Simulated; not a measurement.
# Co4La4Ge4, r2SCAN: a self-consistent calculation at fixed positions

Program: an electronic-structure code (development build), plane waves with its own PAW datasets. The cell is strained, with displaced atoms. It was generated, and needn't be a real material.

## Input

Lengths are in Å, energies in eV and positions fractional. Keys for the starting density, mixing and convergence are left out.

```yaml
crystal:
  lattice:
    - [8.362889, 0.184547, -0.081594]
    - [0.092274, 4.215397, 0.018501]
    - [-0.068365, 0.031003, 7.304795]
  atoms:
    - { symbol: Co, position: [0.99939, 7.0e-06, 0.001198] }
    - { symbol: Co, position: [0.497037, 0.989397, 0.994662] }
    - { symbol: Co, position: [0.247825, 0.505513, 0.992639] }
    - { symbol: Co, position: [0.749941, 0.506378, 0.998692] }
    - { symbol: La, position: [0.998395, 0.512225, 0.337052] }
    - { symbol: La, position: [0.502224, 0.499812, 0.326271] }
    - { symbol: La, position: [0.254257, 9.3e-05, 0.672424] }
    - { symbol: La, position: [0.747541, 0.010212, 0.677717] }
    - { symbol: Ge, position: [0.000361, 0.495169, 0.835166] }
    - { symbol: Ge, position: [0.505658, 0.498271, 0.828547] }
    - { symbol: Ge, position: [0.245445, 0.994507, 0.178592] }
    - { symbol: Ge, position: [0.744946, 0.001009, 0.170739] }
kpoints:
  mp_grid: { grid: [2, 4, 3], shift: [0.5, 0.5, 0.5] }
magnetization:
  spin_polarized: false
scf:
  occupations: { method: fermi_dirac }
  lower_state_search: "off"
hamiltonian:
  pseudopotentials: { kind: paw }
  xc: r2scan
basis:
  ecutwfc: 500
```

## Result

- Free energy: -62802.3855 eV per cell, -5233.5321 eV per atom (its zero depends on the PAW datasets)
- Energy extrapolated to zero smearing: -62802.2134 eV per cell
- Valence electrons: 168
- k-points at the start of the run: 12
- Spin: not polarised

Electrons near each atom are the smooth valence density's integral over a sphere (radii in Å: Co 1.39, La 1.40, Ge 1.40). The spheres may overlap, only waves up to 11 Å⁻¹ are summed, and the values aren't ionic charges.

| Atom | Electrons |
|---|---|
| Co 1 | 16.75 |
| Co 2 | 16.75 |
| Co 3 | 16.72 |
| Co 4 | 16.79 |
| La 5 | 8.22 |
| La 6 | 8.24 |
| La 7 | 8.24 |
| La 8 | 8.26 |
| Ge 9 | 13.23 |
| Ge 10 | 13.24 |
| Ge 11 | 13.15 |
| Ge 12 | 13.20 |

Long-wave Fourier components of the smooth valence density, as the integral over the cell of the density times exp(-iG·r), in electrons:

| h k l | d, Å | Re | Im |
|---|---|---|---|
| 1 0 0 | 8.356 | -0.22 | 0.43 |
| 0 0 1 | 7.303 | 72.1 | 1.16 |
| 1 0 -1 | 5.553 | 0.33 | 1.55 |
| 1 0 1 | 5.447 | 0.32 | -0.21 |
| 0 1 0 | 4.212 | 0.01 | 1.99 |
| 2 0 0 | 4.178 | 0.00 | -1.89 |
| 1 1 0 | 3.830 | 0.34 | -1.40 |
| 1 -1 0 | 3.696 | -1.13 | 0.00 |
| 0 1 1 | 3.664 | 0.88 | -17.7 |
| 2 0 -1 | 3.657 | 0.98 | -19.5 |
| 0 0 2 | 3.652 | 19.0 | 3.72 |
| 0 1 -1 | 3.634 | -1.66 | 21.4 |
| 2 0 1 | 3.596 | -0.19 | 18.0 |
| 1 1 -1 | 3.392 | -0.12 | -0.14 |

This state isn't known to be the ground state. Spin polarisation was switched off, and a magnetic state may lie much lower.
